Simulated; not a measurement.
# Se2Ag2Cu2, RPBE with spin-orbit coupling: a self-consistent calculation at fixed positions

Program: an electronic-structure code (development build), plane waves with its own PAW datasets. The cell is a known structure type with other elements put in, then strained and with its atoms displaced. It was generated, and needn't be a real material.

## Input

Lengths are in Å, energies in eV and positions fractional. Keys for the starting density, mixing and convergence are left out.

```yaml
crystal:
  lattice:
    - [4.032408, 0.088596, -0.020587]
    - [0.088596, 4.288827, 0.034855]
    - [-0.034244, 0.057978, 6.815765]
  atoms:
    - { symbol: Se, position: [0.239524, 0.261224, 0.746294] }
    - { symbol: Se, position: [0.752533, 0.758872, 0.268654] }
    - { symbol: Ag, position: [0.240688, 0.253669, 0.146542] }
    - { symbol: Ag, position: [0.748697, 0.757986, 0.851338] }
    - { symbol: Cu, position: [0.739234, 0.265172, 0.506466], spin: 1, spin_axis: [-0.00502, 0.00851, 0.99995] }
    - { symbol: Cu, position: [0.265808, 0.752783, 0.499081], spin: 1, spin_axis: [-0.00502, 0.00851, 0.99995] }
kpoints:
  mp_grid: { grid: [5, 4, 3], shift: [0.5, 0.5, 0.0] }
magnetization:
  noncollinear: true
  spin_orbit: true
scf:
  occupations: { method: fermi_dirac }
hamiltonian:
  pseudopotentials: { kind: paw_fr }
  xc: rpbe
basis:
  ecutwfc: 420
```

## Result

- Free energy: -39413.9609 eV per cell, -6568.9935 eV per atom (its zero depends on the PAW datasets)
- Energy extrapolated to zero smearing: -39413.9565 eV per cell
- Valence electrons: 108
- k-points at the start of the run: 60
- Spin: spinor wavefunctions, with every site's spin moment under 0.01 μB

Electrons near each atom are the smooth valence density's integral over a sphere (radii in Å: Se 1.40, Ag 1.40, Cu 1.40). The spheres may overlap, only waves up to 11 Å⁻¹ are summed, and the values aren't ionic charges.

| Atom | Electrons |
|---|---|
| Se 1 | 14.98 |
| Se 2 | 14.99 |
| Ag 3 | 17.89 |
| Ag 4 | 17.87 |
| Cu 5 | 18.31 |
| Cu 6 | 18.32 |

Long-wave Fourier components of the smooth valence density, as the integral over the cell of the density times exp(-iG·r), in electrons:

| h k l | d, Å | Re | Im |
|---|---|---|---|
| 0 0 1 | 6.815 | -17.0 | 0.86 |
| 0 1 0 | 4.285 | -1.06 | 0.07 |
| 1 0 0 | 4.029 | -0.92 | 0.10 |
| 0 1 1 | 3.656 | 3.49 | -2.14 |
| 0 1 -1 | 3.600 | -0.70 | -0.62 |
| 1 0 -1 | 3.485 | 2.33 | -1.10 |
| 1 0 1 | 3.453 | 3.59 | -1.45 |
| 0 0 2 | 3.407 | -0.19 | 1.01 |
| 1 1 0 | 3.000 | -17.9 | -1.20 |
| 1 -1 0 | 2.875 | 17.1 | 2.42 |
| 1 1 1 | 2.750 | -40.6 | 2.27 |
| 1 1 -1 | 2.742 | -40.5 | 1.67 |
| 0 1 2 | 2.689 | -27.4 | 1.15 |
| 1 -1 -1 | 2.667 | 40.3 | 2.37 |

This state isn't known to be the ground state.
